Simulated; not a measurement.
# Ge2Al2Ce, r2SCAN +U: a self-consistent calculation at fixed positions

Program: an electronic-structure code (development build), plane waves with its own PAW datasets. The cell is a known structure type with other elements put in, at an estimated volume. It was generated, and needn't be a real material.

## Input

Lengths are in Å, energies in eV and positions fractional. Keys for the starting density, mixing and convergence are left out.

```yaml
crystal:
  lattice:
    - [2.150957, 3.725565, 0.0]
    - [-2.150957, 3.725565, 0.0]
    - [0.0, 0.0, 7.021019]
  atoms:
    - { symbol: Ge, position: [0.3333, 0.3334, 0.27192] }
    - { symbol: Ge, position: [0.6667, 0.6666, 0.72808] }
    - { symbol: Al, position: [0.3333, 0.3334, 0.6387] }
    - { symbol: Al, position: [0.6667, 0.6666, 0.3613] }
    - { symbol: Ce, position: [0.0, 0.0, 0.0] }
kpoints:
  mp_grid: { grid: [5, 5, 3], shift: [0.0, 0.0, 0.0] }
magnetization:
  spin_polarized: false
scf:
  occupations: { method: fermi_dirac, width: 0.0794 }
hamiltonian:
  pseudopotentials: { kind: paw }
  xc: r2scan
  hubbard:
    projectors: all-electron-ortho-atomic
    sites: [{ species: Ce, l: f, u_eff: 7.17 }]
basis:
  ecutwfc: 500
```

## Result

- Free energy: -16276.2718 eV per cell, -3255.2544 eV per atom (its zero depends on the PAW datasets)
- Energy extrapolated to zero smearing: -16276.2191 eV per cell
- Valence electrons: 46
- k-points at the start of the run: 24
- Spin: not polarised

Electrons near each atom are the smooth valence density's integral over a sphere (radii in Å: Ge 1.40, Al 1.40, Ce 1.40). The spheres may overlap, only waves up to 11 Å⁻¹ are summed, and the values aren't ionic charges.

| Atom | Electrons |
|---|---|
| Ge 1 | 13.20 |
| Ge 2 | 13.20 |
| Al 3 | 2.09 |
| Al 4 | 2.09 |
| Ce 5 | 9.29 |

Eigenvalues of the Hubbard occupation matrices (for one spin):

- Ce 5 4f: 0.00 0.00 0.00 0.00 0.01 0.01 0.53

Long-wave Fourier components of the smooth valence density, as its integral over the cell times exp(-iG·r), in electrons:

| h k l | d, Å | Re | Im |
|---|---|---|---|
| 0 0 1 | 7.021 | 3.36 | 0.00 |
| 0 1 0 | 3.726 | -5.71 | 0.00 |
| 1 0 0 | 3.726 | -5.69 | 0.00 |
| 1 1 0 | 3.726 | -5.69 | 0.00 |
| 0 0 2 | 3.510 | -15.0 | 0.00 |
| 0 1 1 | 3.291 | -9.63 | 0.00 |
| 0 1 -1 | 3.291 | 23.8 | 0.00 |
| 1 0 1 | 3.291 | -9.64 | 0.00 |
| 1 0 -1 | 3.291 | 23.8 | 0.00 |
| 1 1 1 | 3.291 | 23.8 | 0.00 |
| 1 1 -1 | 3.291 | -9.64 | 0.00 |
| 0 1 2 | 2.555 | 15.7 | 0.00 |
| 0 1 -2 | 2.555 | 7.89 | 0.00 |
| 1 0 2 | 2.555 | 15.7 | 0.00 |

This state isn't known to be the ground state.
